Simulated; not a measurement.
# GaNi2Hf, revPBE: a self-consistent calculation at fixed positions

Program: an electronic-structure code (development build), plane waves with its own PAW datasets. The cell is disordered. It was generated, and needn't be a real material.

## Input

Lengths are in Å, energies in eV and positions fractional. Keys for the starting density, mixing and convergence are left out.

```yaml
crystal:
  lattice:
    - [3.466415, 0.280088, 0.259619]
    - [-0.520798, 3.791695, 0.588731]
    - [0.324198, 0.81611, 4.578474]
  atoms:
    - { symbol: Ga, position: [0.143284, 0.195988, 0.954045] }
    - { symbol: Ni, position: [0.019693, 0.643714, 0.337932] }
    - { symbol: Ni, position: [0.870386, 0.734761, 0.81807] }
    - { symbol: Hf, position: [0.483347, 0.125306, 0.42295] }
kpoints:
  mp_grid: { grid: [5, 5, 4], shift: [0.0, 0.0, 0.5] }
magnetization:
  spin_polarized: false
scf:
  occupations: { method: fermi_dirac }
  lower_state_search: "off"
hamiltonian:
  pseudopotentials: { kind: paw }
  xc: revpbe
basis:
  ecutwfc: 420
```

## Result

- Free energy: -31203.7051 eV per cell, -7800.9263 eV per atom (its zero depends on the PAW datasets)
- Energy extrapolated to zero smearing: -31203.6576 eV per cell
- Valence electrons: 75
- k-points at the start of the run: 50
- Spin: not polarised

Electrons near each atom are the smooth valence density's integral over a sphere (radii in Å: Ga 1.40, Ni 1.38, Hf 1.40). The spheres may overlap, only waves up to 11 Å⁻¹ are summed, and the values aren't ionic charges.

| Atom | Electrons |
|---|---|
| Ga 1 | 12.54 |
| Ni 2 | 18.00 |
| Ni 3 | 17.91 |
| Hf 4 | 24.23 |

Long-wave Fourier components of the smooth valence density, as the integral over the cell of the density times exp(-iG·r), in electrons:

| h k l | d, Å | Re | Im |
|---|---|---|---|
| 0 0 1 | 4.359 | -10.1 | -5.81 |
| 0 1 0 | 3.662 | 6.54 | 3.14 |
| 1 0 0 | 3.428 | 11.7 | -0.90 |
| 0 1 1 | 3.394 | -11.5 | 4.09 |
| 1 0 1 | 2.965 | 8.09 | 6.36 |
| 1 -1 0 | 2.635 | -2.61 | -28.1 |
| 1 0 -1 | 2.487 | 23.5 | -5.96 |
| 1 1 1 | 2.472 | 13.9 | -16.5 |
| 0 1 -1 | 2.442 | 2.37 | 0.85 |
| 1 1 0 | 2.388 | -31.0 | 20.0 |
| 1 -1 -1 | 2.356 | 27.6 | -7.53 |
| 0 1 2 | 2.212 | 6.68 | -20.5 |
| 0 0 2 | 2.179 | 1.36 | 33.4 |
| 1 -1 1 | 2.166 | 16.7 | 31.3 |

This state isn't known to be the ground state. Spin polarisation was switched off, and a magnetic state may lie much lower.
